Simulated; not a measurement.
# Co2B6V2, r2SCAN: a self-consistent calculation at fixed positions

Program: an electronic-structure code (development build), plane waves with its own PAW datasets. The cell is a slab in vacuum. It was generated, and needn't be a real material.

## Input

Lengths are in Å, energies in eV and positions fractional. Keys for the starting density, mixing and convergence are left out.

```yaml
crystal:
  lattice:
    - [2.960074, 0.0, 0.0]
    - [0.032508, -3.094991, 0.0]
    - [0.0, 0.0, 24.17524484]
  atoms:
    - { symbol: Co, position: [0.248906, 0.262424, 0.35159934], spin: 3.0 }
    - { symbol: Co, position: [0.758022, 0.204455, 0.64840067], spin: 3.0 }
    - { symbol: B, position: [0.264383, 0.720699, 0.3877118] }
    - { symbol: B, position: [0.747388, 0.717986, 0.61239982] }
    - { symbol: V, position: [0.231429, 0.232216, 0.55036002], spin: 2.0 }
    - { symbol: V, position: [0.743974, 0.222478, 0.44476612], spin: 2.0 }
    - { symbol: B, position: [0.254733, 0.685167, 0.62668131] }
    - { symbol: B, position: [0.748537, 0.743985, 0.37289488] }
    - { symbol: B, position: [0.254586, 0.711803, 0.48132426] }
    - { symbol: B, position: [0.769246, 0.69881, 0.52067491] }
kpoints:
  mp_grid: { grid: [6, 6, 1], shift: [0.5, 0.5, 0.0] }
magnetization:
  spin_polarized: true
scf:
  occupations: { method: fermi_dirac }
hamiltonian:
  pseudopotentials: { kind: paw }
  xc: r2scan
efield:
  axis: 3
  dipole_correction: true
  amplitude: -0.096
basis:
  ecutwfc: 500
```

## Result

- Free energy: -17035.3598 eV per cell, -1703.5360 eV per atom (its zero depends on the PAW datasets)
- Energy extrapolated to zero smearing: -17035.2798 eV per cell
- Valence electrons: 78
- k-points at the start of the run: 18
- Spin: collinear
- Total spin moment of the cell: about 2.1 μB

Electrons near each atom are the smooth valence density's integral over a sphere (radii in Å: Co 1.39, B 1.15, V 1.40). The spheres may overlap, only waves up to 11 Å⁻¹ are summed, and the values aren't ionic charges. The spin moments are the program's own, from other spheres that don't overlap.

| Atom | Electrons | Spin moment, μB |
|---|---|---|
| Co 1 | 17.54 | 0.77 |
| Co 2 | 17.49 | 0.81 |
| B 3 | 4.35 | 0.00 |
| B 4 | 4.26 | 0.00 |
| V 5 | 12.66 | 0.13 |
| V 6 | 12.58 | 0.20 |
| B 7 | 3.63 | 0.00 |
| B 8 | 3.67 | 0.00 |
| B 9 | 3.30 | -0.02 |
| B 10 | 3.33 | -0.01 |

Long-wave Fourier components of the smooth valence density, as its integral over the cell times exp(-iG·r), in electrons:

| h k l | d, Å | Re | Im |
|---|---|---|---|
| 0 0 1 | 24.175 | -59.1 | -0.33 |
| 0 0 2 | 12.088 | 16.5 | 0.54 |
| 0 0 3 | 8.058 | 19.1 | -0.51 |
| 0 0 4 | 6.044 | -25.8 | 0.22 |
| 0 0 5 | 4.835 | 6.95 | 0.28 |
| 0 0 6 | 4.029 | 15.2 | -0.87 |
| 0 0 7 | 3.454 | -19.5 | 1.44 |
| 0 1 0 | 3.095 | 2.91 | -33.2 |
| 0 1 1 | 3.070 | -2.61 | 26.9 |
| 0 1 -1 | 3.070 | -1.57 | 20.7 |
| 0 0 8 | 3.022 | 2.22 | -1.90 |
| 0 1 2 | 2.998 | 0.98 | -6.45 |
| 0 1 -2 | 2.998 | -0.43 | 0.39 |
| 1 0 0 | 2.960 | 1.29 | 0.04 |

This state isn't known to be the ground state.
